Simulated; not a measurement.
# H2Al2Sr, a composed functional: a self-consistent calculation at fixed positions

Program: an electronic-structure code (development build), plane waves with its own PAW datasets. The cell matches entry 1521079 of the Crystallography Open Database, at 1.003 times its volume per atom.

## Input

Lengths are in Å, energies in eV and positions fractional. Keys for the starting density, mixing and convergence are left out.

```yaml
crystal:
  lattice:
    - [2.264665, 3.92251, 0.0]
    - [-2.264665, 3.92251, 0.0]
    - [0.0, 0.0, 4.725604]
  atoms:
    - { symbol: H, position: [0.3333, 0.3334, 0.0976] }
    - { symbol: H, position: [0.6667, 0.6666, 0.9024] }
    - { symbol: Al, position: [0.3333, 0.3334, 0.4589] }
    - { symbol: Al, position: [0.6667, 0.6666, 0.5411] }
    - { symbol: Sr, position: [0.0, 0.0, 0.0] }
kpoints:
  mp_grid: { grid: [3, 3, 3], shift: [0, 0, 0] }
magnetization:
  spin_polarized: false
scf:
  occupations: { method: fermi_dirac }
hamiltonian:
  pseudopotentials: { kind: paw }
  xc: { exchange: pbe, correlation: pbe, exx: { coeff: 0.333 } }
basis:
  ecutwfc: 420
```

## Result

The hybrid ran on the mesh above. Its free energy and density were then corrected to a 5×5×4 mesh, by adding the change that a PBE run showed between the two meshes.

- Free energy: -4657.3929 eV per cell, -931.4786 eV per atom (its zero depends on the PAW datasets)
- Valence electrons: 18
- k-points at the start of the run: 10
- Spin: not polarised

Electrons near each atom are the smooth valence density's integral over a sphere (radii in Å: H 0.66, Al 1.40, Sr 1.40). The spheres may overlap, only waves up to 11 Å⁻¹ are summed, and the values aren't ionic charges.

| Atom | Electrons |
|---|---|
| H 1 | 0.67 |
| H 2 | 0.67 |
| Al 3 | 2.21 |
| Al 4 | 2.21 |
| Sr 5 | 7.98 |

Long-wave Fourier components of the smooth valence density, as its integral over the cell times exp(-iG·r), in electrons:

| h k l | d, Å | Re | Im |
|---|---|---|---|
| 0 0 1 | 4.726 | 5.13 | 0.00 |
| 0 1 0 | 3.922 | 3.97 | 0.00 |
| 1 0 0 | 3.922 | 3.97 | 0.00 |
| 1 1 0 | 3.922 | 3.97 | 0.00 |
| 0 1 1 | 3.018 | 3.51 | 0.00 |
| 0 1 -1 | 3.018 | 5.54 | 0.00 |
| 1 0 1 | 3.018 | 3.51 | 0.00 |
| 1 0 -1 | 3.018 | 5.54 | 0.00 |
| 1 1 1 | 3.018 | 5.54 | 0.00 |
| 1 1 -1 | 3.018 | 3.51 | 0.00 |
| 0 0 2 | 2.363 | 3.97 | 0.00 |
| 1 2 0 | 2.265 | 3.98 | 0.00 |
| 1 -1 0 | 2.265 | 3.98 | 0.00 |
| 2 1 0 | 2.265 | 3.98 | 0.00 |

This state isn't known to be the ground state.
